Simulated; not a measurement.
# Bi4I4S4, LDA: a self-consistent calculation at fixed positions

Program: an electronic-structure code (development build), plane waves with its own PAW datasets. The cell is a slab in vacuum. It was generated, and needn't be a real material.

## Input

Lengths are in Å, energies in eV and positions fractional. Keys for the starting density, mixing and convergence are left out.

```yaml
crystal:
  lattice:
    - [4.212519, 0.0, 0.0]
    - [-0.061855, -10.05679, 0.0]
    - [0.0, 0.0, 24.9722641]
  atoms:
    - { symbol: Bi, position: [0.174191, 0.105872, 0.56234967] }
    - { symbol: Bi, position: [0.702768, 0.874354, 0.4704157] }
    - { symbol: Bi, position: [0.291262, 0.368004, 0.40210295] }
    - { symbol: Bi, position: [0.743372, 0.602902, 0.63136798] }
    - { symbol: I, position: [0.283816, 0.771883, 0.35955462] }
    - { symbol: I, position: [0.757407, 0.194109, 0.36022715] }
    - { symbol: I, position: [0.280978, 0.711158, 0.5112967] }
    - { symbol: I, position: [0.635786, 0.307351, 0.51943242] }
    - { symbol: S, position: [0.170334, 0.040389, 0.45615182] }
    - { symbol: S, position: [0.755407, 0.953658, 0.56891997] }
    - { symbol: S, position: [0.315994, 0.464562, 0.64044539] }
    - { symbol: S, position: [0.762341, 0.513541, 0.39786032] }
kpoints:
  mp_grid: { grid: [4, 2, 1], shift: [0.0, 0.5, 0.0] }
magnetization:
  spin_polarized: false
scf:
  occupations: { method: fermi_dirac }
hamiltonian:
  pseudopotentials: { kind: paw }
  xc: lda
basis:
  ecutwfc: 420
efield:
  axis: 3
  dipole_correction: true
  amplitude: -0.082
```

## Result

- Free energy: -81243.1036 eV per cell, -6770.2586 eV per atom (its zero depends on the PAW datasets)
- Energy extrapolated to zero smearing: -81242.9927 eV per cell
- Valence electrons: 152
- k-points at the start of the run: 4
- Spin: not polarised

Electrons near each atom are the smooth valence density's integral over a sphere (radii in Å: Bi 1.40, I 1.40, S 1.32). The spheres may overlap, only waves up to 11 Å⁻¹ are summed, and the values aren't ionic charges.

| Atom | Electrons |
|---|---|
| Bi 1 | 12.84 |
| Bi 2 | 12.84 |
| Bi 3 | 12.78 |
| Bi 4 | 12.83 |
| I 5 | 14.97 |
| I 6 | 15.12 |
| I 7 | 15.20 |
| I 8 | 15.10 |
| S 9 | 5.21 |
| S 10 | 5.43 |
| S 11 | 5.29 |
| S 12 | 5.22 |

Long-wave Fourier components of the smooth valence density, as its integral over the cell times exp(-iG·r), in electrons:

| h k l | d, Å | Re | Im |
|---|---|---|---|
| 0 0 1 | 24.972 | -125 | -15.6 |
| 0 0 2 | 12.486 | 62.2 | 18.8 |
| 0 1 0 | 10.057 | -1.88 | 0.28 |
| 0 1 1 | 9.329 | -7.26 | -7.32 |
| 0 1 -1 | 9.329 | 3.18 | 7.50 |
| 0 0 3 | 8.324 | -3.33 | -6.72 |
| 0 1 2 | 7.832 | 16.8 | 5.98 |
| 0 1 -2 | 7.832 | 4.68 | -6.45 |
| 0 1 3 | 6.412 | -18.5 | 2.06 |
| 0 1 -3 | 6.412 | -16.5 | -5.51 |
| 0 0 4 | 6.243 | -20.3 | -12.2 |
| 0 1 4 | 5.304 | 9.09 | -7.55 |
| 0 1 -4 | 5.304 | 24.8 | 20.4 |
| 0 2 0 | 5.028 | -25.5 | -0.32 |

This state isn't known to be the ground state.
